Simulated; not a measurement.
# OSH2, r2SCAN: a self-consistent calculation at fixed positions

Program: an electronic-structure code (development build), plane waves with its own PAW datasets. The system is an isolated atom, molecule or cluster in a periodic box.

## Input

Lengths are in Å, energies in eV and positions fractional. Keys for the starting density, mixing and convergence are left out.

```yaml
crystal:
  lattice:
    - [9.916225, 0.0, 0.0]
    - [0.0, 8.570401, 0.0]
    - [0.0, 0.0, 9.89315]
  atoms:
    - { symbol: O, position: [0.397220121, 0.459596243, 0.465124542] }
    - { symbol: S, position: [0.497254994, 0.467673291, 0.601853398] }
    - { symbol: H, position: [0.440025129, 0.521354872, 0.398146602] }
    - { symbol: H, position: [0.602779879, 0.540403757, 0.546815495] }
kpoints:
  mp_grid: { grid: [1, 1, 1], shift: [0.0, 0.0, 0.0] }
magnetization:
  spin_polarized: false
scf:
  occupations: { method: fermi_dirac, width: 0.0983 }
  lower_state_search: "off"
hamiltonian:
  pseudopotentials: { kind: paw }
  xc: r2scan
basis:
  ecutwfc: 500
```

## Result

- Free energy: -1504.6007 eV per cell, -376.1502 eV per atom (its zero depends on the PAW datasets)
- Energy extrapolated to zero smearing: -1504.6007 eV per cell
- Valence electrons: 14
- k-points at the start of the run: 1
- Spin: not polarised

Electrons near each atom are the smooth valence density's integral over a sphere (radii in Å: O 0.95, S 1.32, H 0.66). The spheres may overlap, only waves up to 11 Å⁻¹ are summed, and the values aren't ionic charges.

| Atom | Electrons |
|---|---|
| O 1 | 5.92 |
| S 2 | 5.83 |
| H 3 | 1.10 |
| H 4 | 0.78 |

Long-wave Fourier components of the smooth valence density, as its integral over the cell times exp(-iG·r), in electrons:

| h k l | d, Å | Re | Im |
|---|---|---|---|
| 1 0 0 | 9.916 | -11.8 | -3.51 |
| 0 0 1 | 9.893 | -11.8 | 1.87 |
| 0 1 0 | 8.570 | -12.6 | -2.32 |
| 1 0 1 | 7.004 | 8.83 | 1.31 |
| 1 0 -1 | 7.004 | 10.9 | 5.17 |
| 1 1 0 | 6.484 | 9.70 | 5.21 |
| 1 -1 0 | 6.484 | 11.5 | 1.33 |
| 0 1 1 | 6.478 | 10.9 | 0.46 |
| 0 1 -1 | 6.478 | 10.5 | 3.53 |
| 1 1 1 | 5.423 | -7.35 | -2.88 |
| 1 1 -1 | 5.423 | -8.73 | -6.45 |
| 1 -1 1 | 5.423 | -8.59 | 0.06 |
| 1 -1 -1 | 5.423 | -11.0 | -2.79 |
| 2 0 0 | 4.958 | 6.61 | 5.10 |

This state isn't known to be the ground state.
